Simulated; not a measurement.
# O8InW2K, a composed functional: a self-consistent calculation at fixed positions

Program: an electronic-structure code (development build), plane waves with its own PAW datasets. The cell is a known structure type with other elements put in, at an estimated volume. It was generated, and needn't be a real material.

## Input

Lengths are in Å, energies in eV and positions fractional. Keys for the starting density, mixing and convergence are left out.

```yaml
crystal:
  lattice:
    - [5.747803, 0.0, 0.0]
    - [-2.873902, 4.977745, 0.0]
    - [0.0, 0.0, 7.47805]
  atoms:
    - { symbol: O, position: [0.3333, 0.6667, 0.5] }
    - { symbol: O, position: [0.6667, 0.3333, 0.5] }
    - { symbol: In, position: [0.0, 0.0, 0.0] }
    - { symbol: W, position: [0.3333, 0.6667, 0.244] }
    - { symbol: W, position: [0.6667, 0.3333, 0.756] }
    - { symbol: O, position: [0.16, 0.84, 0.19] }
    - { symbol: O, position: [0.16, 0.32, 0.19] }
    - { symbol: O, position: [0.68, 0.84, 0.19] }
    - { symbol: O, position: [0.84, 0.16, 0.81] }
    - { symbol: O, position: [0.32, 0.16, 0.81] }
    - { symbol: O, position: [0.84, 0.68, 0.81] }
    - { symbol: K, position: [0.0, 0.0, 0.5] }
kpoints:
  mp_grid: { grid: [4, 4, 3], shift: [0.0, 0.0, 0.5] }
magnetization:
  spin_polarized: false
scf:
  occupations: { method: fermi_dirac }
  lower_state_search: "off"
hamiltonian:
  pseudopotentials: { kind: paw }
  xc: { exchange: { rpw86: 0.52, pbe: 0.48 }, correlation: lyp }
basis:
  ecutwfc: 420
```

## Result

- Free energy: -32563.0639 eV per cell, -2713.5887 eV per atom (its zero depends on the PAW datasets)
- Energy extrapolated to zero smearing: -32563.0639 eV per cell
- Valence electrons: 98
- k-points at the start of the run: 17
- Spin: not polarised

Electrons near each atom are the smooth valence density's integral over a sphere (radii in Å: O 0.95, In 1.40, W 1.40, K 1.40). The spheres may overlap, only waves up to 11 Å⁻¹ are summed, and the values aren't ionic charges.

| Atom | Electrons |
|---|---|
| O 1 | 5.55 |
| O 2 | 5.55 |
| In 3 | 11.61 |
| W 4 | 13.78 |
| W 5 | 13.78 |
| O 6 | 5.81 |
| O 7 | 5.81 |
| O 8 | 5.81 |
| O 9 | 5.81 |
| O 10 | 5.81 |
| O 11 | 5.81 |
| K 12 | 7.82 |

Long-wave Fourier components of the smooth valence density, as its integral over the cell times exp(-iG·r), in electrons:

| h k l | d, Å | Re | Im |
|---|---|---|---|
| 0 0 1 | 7.478 | 5.42 | 0.00 |
| 1 0 0 | 4.978 | 8.24 | 0.00 |
| 0 1 0 | 4.978 | 8.24 | 0.00 |
| 1 -1 0 | 4.978 | 8.22 | 0.00 |
| 1 0 1 | 4.144 | -13.4 | 0.00 |
| 1 0 -1 | 4.144 | 34.1 | 0.00 |
| 0 1 1 | 4.144 | 34.1 | 0.00 |
| 0 1 -1 | 4.144 | -13.4 | 0.00 |
| 1 -1 1 | 4.144 | 34.1 | 0.00 |
| 1 -1 -1 | 4.144 | -13.4 | 0.00 |
| 0 0 2 | 3.739 | -14.6 | 0.00 |
| 1 0 2 | 2.990 | 5.11 | 0.00 |
| 1 0 -2 | 2.990 | 16.6 | 0.00 |
| 0 1 2 | 2.990 | 16.6 | 0.00 |

This state isn't known to be the ground state.
